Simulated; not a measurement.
# Ge2Mn2Y, a composed functional: a self-consistent calculation at fixed positions

Program: an electronic-structure code (development build), plane waves with its own PAW datasets. The cell is a known structure type with other elements put in, at an estimated volume. It was generated, and needn't be a real material.

## Input

Lengths are in Å, energies in eV and positions fractional. Keys for the starting density, mixing and convergence are left out.

```yaml
crystal:
  lattice:
    - [0.0, 3.961953, 0.0]
    - [3.961953, 0.0, 0.0]
    - [1.980977, 1.980977, -5.27907]
  atoms:
    - { symbol: Ge, position: [0.375, 0.375, 0.25] }
    - { symbol: Ge, position: [0.625, 0.625, 0.75] }
    - { symbol: Mn, position: [0.75, 0.25, 0.5] }
    - { symbol: Mn, position: [0.25, 0.75, 0.5] }
    - { symbol: "Y", position: [0.0, 0.0, 0.0] }
kpoints:
  mp_grid: { grid: [5, 5, 4], shift: [0.5, 0.5, 0.0] }
magnetization:
  spin_polarized: false
scf:
  occupations: { method: fermi_dirac, width: 0.1303 }
  lower_state_search: "off"
hamiltonian:
  pseudopotentials: { kind: paw }
  xc: { exchange: { rpw86: 0.71, rpbe: 0.29 }, correlation: lda }
basis:
  ecutwfc: 420
```

## Result

- Free energy: -20519.3638 eV per cell, -4103.8728 eV per atom (its zero depends on the PAW datasets)
- Energy extrapolated to zero smearing: -20519.1589 eV per cell
- Valence electrons: 69
- k-points at the start of the run: 33
- Spin: not polarised

Electrons near each atom are the smooth valence density's integral over a sphere (radii in Å: Ge 1.40, Mn 1.40, Y 1.40). The spheres may overlap, only waves up to 11 Å⁻¹ are summed, and the values aren't ionic charges.

| Atom | Electrons |
|---|---|
| Ge 1 | 13.46 |
| Ge 2 | 13.46 |
| Mn 3 | 14.81 |
| Mn 4 | 14.81 |
| Y 5 | 8.89 |

Long-wave Fourier components of the smooth valence density, as its integral over the cell times exp(-iG·r), in electrons:

| h k l | d, Å | Re | Im |
|---|---|---|---|
| 0 0 1 | 5.279 | -18.2 | 0.00 |
| 0 1 1 | 3.709 | -8.81 | 0.00 |
| 1 0 1 | 3.709 | -8.81 | 0.00 |
| 0 1 0 | 3.709 | -8.81 | 0.00 |
| 1 0 0 | 3.709 | -8.81 | 0.00 |
| 1 1 1 | 2.801 | 3.48 | 0.00 |
| 1 -1 0 | 2.801 | 3.48 | 0.00 |
| 0 0 2 | 2.639 | 5.50 | 0.00 |
| 0 1 2 | 2.631 | 17.2 | 0.00 |
| 1 0 2 | 2.631 | 17.2 | 0.00 |
| 0 1 -1 | 2.631 | 17.2 | 0.00 |
| 1 0 -1 | 2.631 | 17.2 | 0.00 |
| 1 1 2 | 2.475 | 22.3 | 0.00 |
| 1 1 0 | 2.475 | 22.3 | 0.00 |

This state isn't known to be the ground state.
